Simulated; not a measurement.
# O4H4Na4, PBE: a self-consistent calculation at fixed positions

Program: an electronic-structure code (development build), plane waves with its own PAW datasets. The cell is strained, with displaced atoms. It was generated, and needn't be a real material.

## Input

Lengths are in Å, energies in eV and positions fractional. Keys for the starting density, mixing and convergence are left out.

```yaml
crystal:
  lattice:
    - [6.633986, 0.020469, 0.033343]
    - [0.01054, 3.457504, 0.036344]
    - [1.293304, 0.064215, 5.629186]
  atoms:
    - { symbol: O, position: [0.075899, 0.261788, 0.245069] }
    - { symbol: O, position: [0.583989, 0.261721, 0.226918] }
    - { symbol: O, position: [0.411454, 0.748274, 0.759004] }
    - { symbol: O, position: [0.914541, 0.749368, 0.765691] }
    - { symbol: H, position: [0.04291, 0.259142, 0.392095] }
    - { symbol: H, position: [0.535461, 0.255167, 0.397241] }
    - { symbol: H, position: [0.461414, 0.74415, 0.609465] }
    - { symbol: H, position: [0.959105, 0.741114, 0.607086] }
    - { symbol: Na, position: [0.156879, 0.251827, 0.825744] }
    - { symbol: Na, position: [0.663053, 0.257542, 0.820546] }
    - { symbol: Na, position: [0.335546, 0.756332, 0.185991] }
    - { symbol: Na, position: [0.844807, 0.748577, 0.18393] }
kpoints:
  mp_grid: { grid: [3, 5, 3], shift: [0.5, 0.0, 0.5] }
magnetization:
  spin_polarized: false
scf:
  occupations: { method: cold, width: 0.0437 }
  lower_state_search: "off"
hamiltonian:
  pseudopotentials: { kind: paw }
  xc: pbe
basis:
  ecutwfc: 420
```

## Result

- Free energy: -8283.4543 eV per cell, -690.2879 eV per atom (its zero depends on the PAW datasets)
- Energy extrapolated to zero smearing: -8283.4543 eV per cell
- Valence electrons: 64
- k-points at the start of the run: 23
- Spin: not polarised

Electrons near each atom are the smooth valence density's integral over a sphere (radii in Å: O 0.95, H 0.66, Na 1.40). The spheres may overlap, only waves up to 11 Å⁻¹ are summed, and the values aren't ionic charges.

| Atom | Electrons |
|---|---|
| O 1 | 5.98 |
| O 2 | 5.82 |
| O 3 | 5.94 |
| O 4 | 5.90 |
| H 5 | 1.53 |
| H 6 | 1.09 |
| H 7 | 1.43 |
| H 8 | 1.28 |
| Na 9 | 8.40 |
| Na 10 | 8.41 |
| Na 11 | 8.38 |
| Na 12 | 8.41 |

Long-wave Fourier components of the smooth valence density, as its integral over the cell times exp(-iG·r), in electrons:

| h k l | d, Å | Re | Im |
|---|---|---|---|
| 1 0 0 | 6.458 | 0.85 | 0.05 |
| 0 0 1 | 5.622 | 13.0 | -0.29 |
| 1 0 1 | 4.821 | -0.09 | -0.02 |
| 1 0 -1 | 3.829 | 0.28 | 0.64 |
| 0 1 0 | 3.457 | -1.12 | 0.03 |
| 2 0 0 | 3.229 | -0.09 | 0.46 |
| 2 0 1 | 3.126 | -0.24 | -1.24 |
| 1 1 0 | 3.049 | 0.52 | -0.48 |
| 1 -1 0 | 3.046 | -0.63 | -0.48 |
| 0 1 1 | 2.973 | 4.43 | -0.63 |
| 0 1 -1 | 2.917 | -4.71 | -0.75 |
| 1 1 1 | 2.835 | 0.24 | 0.57 |
| 1 0 2 | 2.825 | 0.00 | 1.10 |
| 0 0 2 | 2.811 | -34.2 | 0.67 |

This state isn't known to be the ground state.
